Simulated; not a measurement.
# O6CoIrSr2, r2SCAN: a self-consistent calculation at fixed positions

Program: an electronic-structure code (development build), plane waves with its own PAW datasets. The cell is a known structure type with other elements put in, then strained and with its atoms displaced. It was generated, and needn't be a real material.

## Input

Lengths are in Å, energies in eV and positions fractional. Keys for the starting density, mixing and convergence are left out.

```yaml
crystal:
  lattice:
    - [0.032223, 5.56296, -0.055979]
    - [5.70985, 0.032223, 0.042664]
    - [2.840545, 2.837598, -4.00719]
  atoms:
    - { symbol: O, position: [0.194546, 0.238407, 0.041965] }
    - { symbol: O, position: [0.310793, 0.742788, 0.968583] }
    - { symbol: O, position: [0.738041, 0.695824, 0.060661] }
    - { symbol: O, position: [0.73121, 0.258821, 0.95498] }
    - { symbol: Co, position: [0.994695, 0.021706, 0.023024] }
    - { symbol: Ir, position: [0.53193, 0.500617, 0.021985] }
    - { symbol: Sr, position: [0.789046, 0.265128, 0.475923] }
    - { symbol: Sr, position: [0.273721, 0.76016, 0.491625] }
    - { symbol: O, position: [0.217499, 0.255612, 0.49845] }
    - { symbol: O, position: [0.762125, 0.744072, 0.528413] }
kpoints:
  mp_grid: { grid: [4, 4, 5], shift: [0.5, 0.0, 0.5] }
magnetization:
  spin_polarized: false
scf:
  occupations: { method: fermi_dirac }
  lower_state_search: "off"
hamiltonian:
  pseudopotentials: { kind: paw }
  xc: r2scan
basis:
  ecutwfc: 500
```

## Result

- Free energy: -27602.7809 eV per cell, -2760.2781 eV per atom (its zero depends on the PAW datasets)
- Energy extrapolated to zero smearing: -27602.6407 eV per cell
- Valence electrons: 90
- k-points at the start of the run: 40
- Spin: not polarised

Electrons near each atom are the smooth valence density's integral over a sphere (radii in Å: O 0.95, Co 1.39, Ir 1.40, Sr 1.40). The spheres may overlap, only waves up to 11 Å⁻¹ are summed, and the values aren't ionic charges.

| Atom | Electrons |
|---|---|
| O 1 | 5.73 |
| O 2 | 5.72 |
| O 3 | 5.82 |
| O 4 | 5.78 |
| Co 5 | 16.97 |
| Ir 6 | 17.19 |
| Sr 7 | 8.08 |
| Sr 8 | 7.98 |
| O 9 | 5.70 |
| O 10 | 5.70 |

Long-wave Fourier components of the smooth valence density, as its integral over the cell times exp(-iG·r), in electrons:

| h k l | d, Å | Re | Im |
|---|---|---|---|
| 0 1 0 | 4.681 | -1.16 | -2.27 |
| 0 1 1 | 4.614 | -0.84 | -2.11 |
| 1 0 1 | 4.610 | -1.28 | 1.98 |
| 1 0 0 | 4.524 | 2.87 | 3.61 |
| 1 1 1 | 4.007 | 22.6 | -5.51 |
| 0 0 1 | 4.000 | 23.0 | -4.89 |
| 1 -1 0 | 3.961 | 23.7 | 3.41 |
| 0 2 1 | 2.854 | 20.6 | -10.3 |
| 1 -1 1 | 2.850 | 20.8 | -6.18 |
| 1 1 2 | 2.836 | 19.0 | -3.95 |
| 1 1 0 | 2.825 | 21.0 | -10.8 |
| 2 0 1 | 2.781 | 20.2 | -8.35 |
| 1 -1 -1 | 2.780 | 20.3 | 5.79 |
| 1 2 1 | 2.434 | 6.39 | -1.21 |

This state isn't known to be the ground state.
